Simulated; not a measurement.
# Se4Er2, PBE: a self-consistent calculation at fixed positions

Program: an electronic-structure code (development build), plane waves with its own PAW datasets. The cell is a known structure type with other elements put in, at an estimated volume. It was generated, and needn't be a real material.

## Input

Lengths are in Å, energies in eV and positions fractional. Keys for the starting density, mixing and convergence are left out.

```yaml
crystal:
  lattice:
    - [2.39001496, 4.13962653, 0.0]
    - [-4.78002993, 8.27925306, 0.0]
    - [0.0, 0.0, 3.43483642]
  atoms:
    - { symbol: Se, position: [0.3333, 0.1667, 0.5] }
    - { symbol: Se, position: [0.3333, 0.6667, 0.5] }
    - { symbol: Se, position: [0.6666, 0.33335, 0.5] }
    - { symbol: Se, position: [0.6666, 0.83335, 0.5] }
    - { symbol: Er, position: [0.0, 0.0, 0.0], spin: 3.0 }
    - { symbol: Er, position: [0.0, 0.5, 0.0], spin: 3.0 }
kpoints:
  mp_grid: { grid: [4, 2, 5], shift: [0.0, 0.0, 0.0] }
magnetization:
  spin_polarized: true
scf:
  occupations: { method: fermi_dirac, width: 0.0734 }
hamiltonian:
  pseudopotentials: { kind: paw }
  xc: pbe
basis:
  ecutwfc: 420
```

## Result

- Free energy: -46055.9184 eV per cell, -7675.9864 eV per atom (its zero depends on the PAW datasets)
- Energy extrapolated to zero smearing: -46055.8147 eV per cell
- Valence electrons: 108
- k-points at the start of the run: 22 (the crystal's symmetry wasn't imposed)
- Spin: collinear
- Total spin moment of the cell: about 0.0 μB

Electrons near each atom are the smooth valence density's integral over a sphere (radii in Å: Se 1.40, Er 1.40). The spheres may overlap, only waves up to 11 Å⁻¹ are summed, and the values aren't ionic charges. The spin moments are the program's own, from other spheres that don't overlap.

| Atom | Electrons | Spin moment, μB |
|---|---|---|
| Se 1 | 15.00 | 0.00 |
| Se 2 | 15.00 | 0.00 |
| Se 3 | 15.00 | 0.00 |
| Se 4 | 15.00 | 0.00 |
| Er 5 | 19.83 | 2.46 |
| Er 6 | 19.83 | -2.46 |

Long-wave Fourier components of the smooth valence density, as its integral over the cell times exp(-iG·r), in electrons:

| h k l | d, Å | Re | Im |
|---|---|---|---|
| 0 2 0 | 4.140 | 8.45 | 0.01 |
| 1 0 0 | 4.140 | 8.45 | -0.01 |
| 1 2 0 | 4.140 | 8.47 | 0.00 |
| 0 0 1 | 3.435 | -15.8 | 0.00 |
| 0 2 1 | 2.643 | 46.3 | -0.01 |
| 0 2 -1 | 2.643 | 46.3 | -0.01 |
| 1 0 1 | 2.643 | 46.3 | 0.01 |
| 1 0 -1 | 2.643 | 46.3 | 0.01 |
| 1 2 1 | 2.643 | 46.3 | 0.00 |
| 1 2 -1 | 2.643 | 46.3 | 0.00 |
| 1 -2 0 | 2.390 | 61.2 | 0.02 |
| 1 4 0 | 2.390 | 61.2 | -0.01 |
| 2 2 0 | 2.390 | 61.2 | 0.01 |
| 0 4 0 | 2.070 | 5.01 | 0.01 |

This state isn't known to be the ground state. An open f shell has many self-consistent states, and a run often ends in a higher one.
